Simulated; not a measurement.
# Ca2Na2C3O9, r2SCAN: a self-consistent calculation at fixed positions

Program: an electronic-structure code (development build), plane waves with its own PAW datasets. The cell is strained, with displaced atoms. It was generated, and needn't be a real material.

## Input

Lengths are in Å, energies in eV and positions fractional. Keys for the starting density, mixing and convergence are left out.

```yaml
crystal:
  lattice:
    - [-5.039556, -0.033877, -0.002029]
    - [-0.036315, -5.46541, 3.531053]
    - [0.039231, 5.465897, 3.531809]
  atoms:
    - { symbol: Ca, position: [0.517309, 0.790319, 0.238731] }
    - { symbol: Ca, position: [0.509098, 0.195002, 0.790995] }
    - { symbol: Na, position: [0.00081, 0.913828, 0.929428] }
    - { symbol: Na, position: [0.531029, 0.611385, 0.62225] }
    - { symbol: C, position: [0.993813, 0.878915, 0.480855] }
    - { symbol: C, position: [0.990965, 0.476592, 0.871799] }
    - { symbol: O, position: [0.988805, 0.880385, 0.261525] }
    - { symbol: O, position: [0.004255, 0.261672, 0.860361] }
    - { symbol: O, position: [0.772404, 0.887825, 0.587642] }
    - { symbol: O, position: [0.211104, 0.556386, 0.870507] }
    - { symbol: O, position: [0.217052, 0.876806, 0.57998] }
    - { symbol: O, position: [0.79967, 0.563822, 0.88078] }
    - { symbol: C, position: [0.505722, 0.226525, 0.219346] }
    - { symbol: O, position: [0.518403, 0.051875, 0.046483] }
    - { symbol: O, position: [0.504729, 0.200657, 0.416652] }
    - { symbol: O, position: [0.544604, 0.414838, 0.222996] }
kpoints:
  mp_grid: { grid: [4, 3, 3], shift: [0.0, 0.0, 0.0] }
magnetization:
  spin_polarized: false
scf:
  occupations: { method: tetrahedron }
  lower_state_search: "off"
hamiltonian:
  pseudopotentials: { kind: paw }
  xc: r2scan
basis:
  ecutwfc: 500
```

## Result

- Free energy: -12502.2781 eV per cell, -781.3924 eV per atom (its zero depends on the PAW datasets)
- Valence electrons: 104
- k-points at the start of the run: 19
- Spin: not polarised

Electrons near each atom are the smooth valence density's integral over a sphere (radii in Å: Ca 1.40, Na 1.40, C 1.06, O 0.95). The spheres may overlap, only waves up to 11 Å⁻¹ are summed, and the values aren't ionic charges.

| Atom | Electrons |
|---|---|
| Ca 1 | 8.44 |
| Ca 2 | 8.54 |
| Na 3 | 8.39 |
| Na 4 | 8.43 |
| C 5 | 5.37 |
| C 6 | 6.83 |
| O 7 | 5.79 |
| O 8 | 5.90 |
| O 9 | 5.99 |
| O 10 | 6.10 |
| O 11 | 5.98 |
| O 12 | 6.34 |
| C 13 | 6.18 |
| O 14 | 6.12 |
| O 15 | 5.90 |
| O 16 | 6.08 |

Long-wave Fourier components of the smooth valence density, as the integral over the cell of the density times exp(-iG·r), in electrons:

| h k l | d, Å | Re | Im |
|---|---|---|---|
| 0 0 1 | 5.933 | 6.77 | 9.99 |
| 0 1 0 | 5.932 | 8.97 | 7.93 |
| 0 1 -1 | 5.465 | -7.93 | -0.49 |
| 1 0 0 | 5.039 | -12.5 | 5.60 |
| 1 0 -1 | 3.856 | 8.97 | -13.0 |
| 1 1 0 | 3.853 | 6.22 | 11.7 |
| 1 -1 0 | 3.828 | 7.12 | -13.1 |
| 1 0 1 | 3.825 | 12.2 | 12.7 |
| 1 1 -1 | 3.730 | -10.9 | 4.19 |
| 1 -1 1 | 3.680 | -12.7 | -2.00 |
| 0 1 1 | 3.531 | -2.71 | -15.2 |
| 0 1 -2 | 3.238 | -3.12 | 10.3 |
| 0 2 -1 | 3.238 | -4.00 | -10.8 |
| 0 0 2 | 2.966 | -4.89 | 8.56 |

This state isn't known to be the ground state.
